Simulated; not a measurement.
# Li2I2S, PBE: a self-consistent calculation at fixed positions

Program: an electronic-structure code (development build), plane waves with its own PAW datasets. The cell is a crystal's, with a point defect. It was generated, and needn't be a real material.

## Input

Lengths are in Å, energies in eV and positions fractional. Keys for the starting density, mixing and convergence are left out.

```yaml
crystal:
  lattice:
    - [-3.063637, 6.339848, 3.366076]
    - [3.245889, 0.07511, 3.398108]
    - [3.177474, 3.15508, 0.143524]
  atoms:
    - { symbol: Li, position: [0.967765, 0.043318, 0.041447] }
    - { symbol: Li, position: [0.509576, 0.579345, 0.90883] }
    - { symbol: I, position: [0.229514, 0.797228, 0.48997] }
    - { symbol: I, position: [0.808349, 0.256894, 0.478298] }
    - { symbol: S, position: [0.185803, 0.365968, 0.195268] }
kpoints:
  mp_grid: { grid: [3, 5, 5], shift: [0.0, 0.0, 0.5] }
magnetization:
  spin_polarized: false
scf:
  occupations: { method: fermi_dirac }
  lower_state_search: "off"
hamiltonian:
  pseudopotentials: { kind: paw }
  xc: pbe
basis:
  ecutwfc: 420
```

## Result

- Free energy: -16338.3336 eV per cell, -3267.6667 eV per atom (its zero depends on the PAW datasets)
- Energy extrapolated to zero smearing: -16338.3098 eV per cell
- Valence electrons: 46
- k-points at the start of the run: 38
- Spin: not polarised

Electrons near each atom are the smooth valence density's integral over a sphere (radii in Å: Li 1.40, I 1.40, S 1.32). The spheres may overlap, only waves up to 11 Å⁻¹ are summed, and the values aren't ionic charges.

| Atom | Electrons |
|---|---|
| Li 1 | 2.55 |
| Li 2 | 2.42 |
| I 3 | 15.19 |
| I 4 | 15.16 |
| S 5 | 5.50 |

Long-wave Fourier components of the smooth valence density, as its integral over the cell times exp(-iG·r), in electrons:

| h k l | d, Å | Re | Im |
|---|---|---|---|
| 1 0 0 | 7.361 | 9.52 | -5.02 |
| 0 1 0 | 3.967 | 0.72 | -3.08 |
| 0 1 1 | 3.898 | -7.70 | 0.59 |
| 1 1 1 | 3.819 | -19.8 | 7.53 |
| 1 0 1 | 3.761 | -7.40 | -3.57 |
| 1 -1 0 | 3.703 | -17.0 | 3.91 |
| 2 0 0 | 3.680 | -18.8 | 3.08 |
| 0 0 1 | 3.603 | -18.4 | -4.96 |
| 1 1 0 | 3.313 | 21.4 | -6.23 |
| 1 -1 -1 | 3.163 | 20.5 | 2.20 |
| 2 0 1 | 3.142 | 19.5 | -0.27 |
| 2 1 1 | 3.039 | -3.89 | 2.72 |
| 2 -1 0 | 2.896 | -9.14 | 1.03 |
| 1 0 -1 | 2.884 | -2.74 | 3.03 |

This state isn't known to be the ground state.
